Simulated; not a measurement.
# Rb8S, a composed functional: a self-consistent calculation at fixed positions

Program: an electronic-structure code (development build), plane waves with its own PAW datasets. The system is an isolated atom, molecule or cluster in a periodic box.

## Input

Lengths are in Å, energies in eV and positions fractional. Keys for the starting density, mixing and convergence are left out.

```yaml
crystal:
  lattice:
    - [12.439888, 0.0, 0.0]
    - [0.0, 18.391787, 0.0]
    - [0.0, 0.0, 14.773143]
  atoms:
    - { symbol: Rb, position: [0.504705357, 0.440819523, 0.500334348] }
    - { symbol: Rb, position: [0.648374316, 0.320361455, 0.666431843] }
    - { symbol: Rb, position: [0.515074243, 0.237833553, 0.461522874] }
    - { symbol: Rb, position: [0.638107009, 0.522270372, 0.703909721] }
    - { symbol: Rb, position: [0.360440151, 0.559392756, 0.332620675] }
    - { symbol: Rb, position: [0.371997422, 0.358974595, 0.296090279] }
    - { symbol: Rb, position: [0.49591199, 0.641916567, 0.538165862] }
    - { symbol: Rb, position: [0.351625684, 0.762166447, 0.371185765] }
    - { symbol: S, position: [0.614991813, 0.358390208, 0.341869501] }
kpoints:
  mp_grid: { grid: [1, 1, 1], shift: [0.0, 0.0, 0.0] }
magnetization:
  spin_polarized: false
scf:
  occupations: { method: gaussian, width: 0.0161 }
  lower_state_search: "off"
hamiltonian:
  pseudopotentials: { kind: paw }
  xc:
    exchange: { pbe: { weight: 1.0, kappa: 1.213, mu: 0.2173 } }
    correlation: pbe
basis:
  ecutwfc: 420
```

## Result

- Free energy: -27065.4283 eV per cell, -3007.2698 eV per atom (its zero depends on the PAW datasets)
- Energy extrapolated to zero smearing: -27065.4283 eV per cell
- Valence electrons: 78
- k-points at the start of the run: 1
- Spin: not polarised

Electrons near each atom are the smooth valence density's integral over a sphere (radii in Å: Rb 1.40, S 1.32). The spheres may overlap, only waves up to 11 Å⁻¹ are summed, and the values aren't ionic charges.

| Atom | Electrons |
|---|---|
| Rb 1 | 7.49 |
| Rb 2 | 7.44 |
| Rb 3 | 7.47 |
| Rb 4 | 7.45 |
| Rb 5 | 7.45 |
| Rb 6 | 7.47 |
| Rb 7 | 7.46 |
| Rb 8 | 7.44 |
| S 9 | 5.15 |

Long-wave Fourier components of the smooth valence density, as its integral over the cell times exp(-iG·r), in electrons:

| h k l | d, Å | Re | Im |
|---|---|---|---|
| 0 1 0 | 18.392 | -42.3 | -11.4 |
| 0 0 1 | 14.773 | -47.9 | -11.3 |
| 1 0 0 | 12.440 | -56.4 | -1.09 |
| 0 1 1 | 11.518 | 23.8 | 7.65 |
| 0 1 -1 | 11.518 | 23.3 | 3.17 |
| 1 1 0 | 10.304 | 43.9 | 7.01 |
| 1 -1 0 | 10.304 | 17.0 | -11.9 |
| 1 0 1 | 9.516 | 14.3 | 9.06 |
| 1 0 -1 | 9.516 | 60.7 | -6.38 |
| 0 2 0 | 9.196 | -6.00 | 9.87 |
| 1 1 1 | 8.451 | -11.8 | -6.96 |
| 1 1 -1 | 8.451 | -44.0 | -1.90 |
| 1 -1 1 | 8.451 | 2.26 | 5.70 |
| 1 -1 -1 | 8.451 | -20.9 | 6.65 |

This state isn't known to be the ground state.
